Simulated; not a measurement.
# F4Zn2, PBE: a self-consistent calculation at fixed positions

Program: an electronic-structure code (development build), plane waves with its own PAW datasets. The cell is a crystal's, with a point defect. It was generated, and needn't be a real material.

## Input

Lengths are in Å, energies in eV and positions fractional. Keys for the starting density, mixing and convergence are left out.

```yaml
crystal:
  lattice:
    - [4.706542, 0.093949, 0.068959]
    - [0.093949, 4.859043, 0.004655]
    - [0.045942, 0.003102, 2.989285]
  atoms:
    - { symbol: F, position: [0.036207, 0.980678, 0.94453] }
    - { symbol: Zn, position: [0.476755, 0.530432, 0.543991] }
    - { symbol: Zn, position: [0.310922, 0.34014, 0.019998] }
    - { symbol: F, position: [0.210163, 0.776857, 0.49334] }
    - { symbol: F, position: [0.670199, 0.713213, 0.033828] }
    - { symbol: F, position: [0.757842, 0.165585, 0.480394] }
kpoints:
  mp_grid: { grid: [4, 4, 6], shift: [0.0, 0.5, 0.0] }
magnetization:
  spin_polarized: false
scf:
  occupations: { method: fermi_dirac }
  lower_state_search: "off"
hamiltonian:
  pseudopotentials: { kind: paw }
  xc: pbe
total_charge: 2
basis:
  ecutwfc: 420
```

## Result

- Free energy: -9869.9158 eV per cell, -1644.9860 eV per atom (its zero depends on the PAW datasets)
- Energy extrapolated to zero smearing: -9869.8197 eV per cell
- Valence electrons: 50
- k-points at the start of the run: 48
- Spin: not polarised

Electrons near each atom are the smooth valence density's integral over a sphere (radii in Å: F 0.96, Zn 1.40). The spheres may overlap, only waves up to 11 Å⁻¹ are summed, and the values aren't ionic charges.

| Atom | Electrons |
|---|---|
| F 1 | 6.25 |
| Zn 2 | 12.79 |
| Zn 3 | 11.41 |
| F 4 | 6.51 |
| F 5 | 6.49 |
| F 6 | 6.32 |

Long-wave Fourier components of the smooth valence density, as its integral over the cell times exp(-iG·r), in electrons:

| h k l | d, Å | Re | Im |
|---|---|---|---|
| 0 1 0 | 4.856 | -6.26 | 1.21 |
| 1 0 0 | 4.702 | -8.74 | -6.20 |
| 1 1 0 | 3.446 | 15.7 | 5.58 |
| 1 -1 0 | 3.314 | 17.6 | 4.90 |
| 0 0 1 | 2.988 | -0.16 | 1.01 |
| 1 0 1 | 2.557 | 6.07 | -2.55 |
| 0 1 1 | 2.546 | 2.55 | -3.20 |
| 0 1 -1 | 2.544 | 3.82 | -3.14 |
| 1 0 -1 | 2.489 | 3.81 | -3.07 |
| 0 2 0 | 2.428 | -2.53 | 0.58 |
| 2 0 0 | 2.351 | -5.13 | -0.17 |
| 1 1 1 | 2.284 | -17.6 | 4.08 |
| 1 -1 1 | 2.242 | 16.4 | 0.26 |
| 1 1 -1 | 2.233 | -18.4 | -3.64 |

This state isn't known to be the ground state.
